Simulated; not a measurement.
# Ag3GeS4, PBE: a self-consistent calculation at fixed positions

Program: an electronic-structure code (development build), plane waves with its own PAW datasets. The cell is a known structure type with other elements put in, then strained and with its atoms displaced. It was generated, and needn't be a real material.

## Input

Lengths are in Å, energies in eV and positions fractional. Keys for the starting density, mixing and convergence are left out.

```yaml
crystal:
  lattice:
    - [-0.064869, 5.298561, 0.049804]
    - [5.438024, -0.064869, -0.045808]
    - [2.732317, 2.567116, -5.429018]
  atoms:
    - { symbol: Ag, position: [0.485114, 0.52123, 0.027403] }
    - { symbol: Ag, position: [0.758911, 0.246926, 0.469848] }
    - { symbol: Ag, position: [0.246823, 0.764793, 0.48283] }
    - { symbol: Ge, position: [0.958244, 0.986882, 0.983995] }
    - { symbol: S, position: [0.331698, 0.400527, 0.76805] }
    - { symbol: S, position: [0.613155, 0.158694, 0.251813] }
    - { symbol: S, position: [0.889877, 0.844132, 0.726483] }
    - { symbol: S, position: [0.088003, 0.592694, 0.23864] }
kpoints:
  mp_grid: { grid: [4, 4, 4], shift: [0.5, 0.0, 0.0] }
magnetization:
  spin_polarized: false
scf:
  occupations: { method: fermi_dirac, width: 0.0738 }
  lower_state_search: "off"
hamiltonian:
  pseudopotentials: { kind: paw }
  xc: pbe
basis:
  ecutwfc: 420
```

## Result

- Free energy: -30672.0329 eV per cell, -3834.0041 eV per atom (its zero depends on the PAW datasets)
- Energy extrapolated to zero smearing: -30671.9953 eV per cell
- Valence electrons: 95
- k-points at the start of the run: 32
- Spin: not polarised

Electrons near each atom are the smooth valence density's integral over a sphere (radii in Å: Ag 1.40, Ge 1.40, S 1.32). The spheres may overlap, only waves up to 11 Å⁻¹ are summed, and the values aren't ionic charges.

| Atom | Electrons |
|---|---|
| Ag 1 | 18.59 |
| Ag 2 | 18.70 |
| Ag 3 | 18.50 |
| Ge 4 | 12.87 |
| S 5 | 5.40 |
| S 6 | 5.84 |
| S 7 | 5.70 |
| S 8 | 5.80 |

Long-wave Fourier components of the smooth valence density, as its integral over the cell times exp(-iG·r), in electrons:

| h k l | d, Å | Re | Im |
|---|---|---|---|
| 0 0 1 | 5.430 | -4.18 | -6.56 |
| 0 1 1 | 4.894 | -10.2 | 6.10 |
| 0 1 0 | 4.829 | -4.77 | 2.80 |
| 1 0 0 | 4.795 | -1.77 | 0.99 |
| 1 0 1 | 4.727 | -3.67 | 5.14 |
| 1 -1 0 | 3.840 | -4.57 | 4.01 |
| 1 1 1 | 3.749 | -5.38 | -0.81 |
| 1 -1 -1 | 3.173 | 48.6 | -8.13 |
| 1 -1 1 | 3.099 | 46.1 | 18.4 |
| 1 1 0 | 3.087 | 46.2 | 12.0 |
| 1 1 2 | 3.083 | 46.8 | -3.93 |
| 0 1 2 | 3.036 | 3.95 | 9.07 |
| 1 0 -1 | 3.014 | -5.96 | -2.53 |
| 0 1 -1 | 2.990 | -2.67 | -1.06 |

This state isn't known to be the ground state.
